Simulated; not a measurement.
# HgO3, r2SCAN: a self-consistent calculation at fixed positions

Program: an electronic-structure code (development build), plane waves with its own PAW datasets. The system is an isolated atom, molecule or cluster in a periodic box.

## Input

Lengths are in Å, energies in eV and positions fractional. Keys for the starting density, mixing and convergence are left out.

```yaml
crystal:
  lattice:
    - [14.341966, 0.0, 0.0]
    - [0.0, 14.341966, 0.0]
    - [0.0, 0.0, 14.341966]
  atoms:
    - { symbol: Hg, position: [0.5, 0.5, 0.5] }
    - { symbol: O, position: [0.602228097, 0.5, 0.541997021] }
    - { symbol: O, position: [0.448885952, 0.588532129, 0.541997021] }
    - { symbol: O, position: [0.448885952, 0.411467871, 0.541997021] }
kpoints:
  mp_grid: { grid: [1, 1, 1], shift: [0.0, 0.0, 0.0] }
magnetization:
  spin_polarized: false
scf:
  occupations: { method: fermi_dirac, width: 0.0233 }
  lower_state_search: "off"
hamiltonian:
  pseudopotentials: { kind: paw }
  xc: r2scan
basis:
  ecutwfc: 500
```

## Result

- Free energy: -15512.2992 eV per cell, -3878.0748 eV per atom (its zero depends on the PAW datasets)
- Energy extrapolated to zero smearing: -15512.2992 eV per cell
- Valence electrons: 38
- k-points at the start of the run: 1
- Spin: not polarised

Electrons near each atom are the smooth valence density's integral over a sphere (radii in Å: Hg 1.40, O 0.95). The spheres may overlap, only waves up to 11 Å⁻¹ are summed, and the values aren't ionic charges.

| Atom | Electrons |
|---|---|
| Hg 1 | 21.67 |
| O 2 | 5.97 |
| O 3 | 5.97 |
| O 4 | 5.97 |

Long-wave Fourier components of the smooth valence density, as its integral over the cell times exp(-iG·r), in electrons:

| h k l | d, Å | Re | Im |
|---|---|---|---|
| 0 0 1 | 14.342 | -36.6 | 4.81 |
| 0 1 0 | 14.342 | -35.4 | 0.00 |
| 1 0 0 | 14.342 | -35.4 | -0.20 |
| 0 1 1 | 10.141 | 34.1 | -4.26 |
| 0 1 -1 | 10.141 | 34.1 | 4.26 |
| 1 0 1 | 10.141 | 34.2 | -4.07 |
| 1 0 -1 | 10.141 | 34.1 | 4.45 |
| 1 1 0 | 10.141 | 33.0 | -0.39 |
| 1 -1 0 | 10.141 | 33.0 | -0.39 |
| 1 1 1 | 8.280 | -31.7 | 4.12 |
| 1 1 -1 | 8.280 | -31.9 | -3.38 |
| 1 -1 1 | 8.280 | -31.7 | 4.12 |
| 1 -1 -1 | 8.280 | -31.9 | -3.38 |
| 0 0 2 | 7.171 | 32.8 | -8.84 |

This state isn't known to be the ground state.
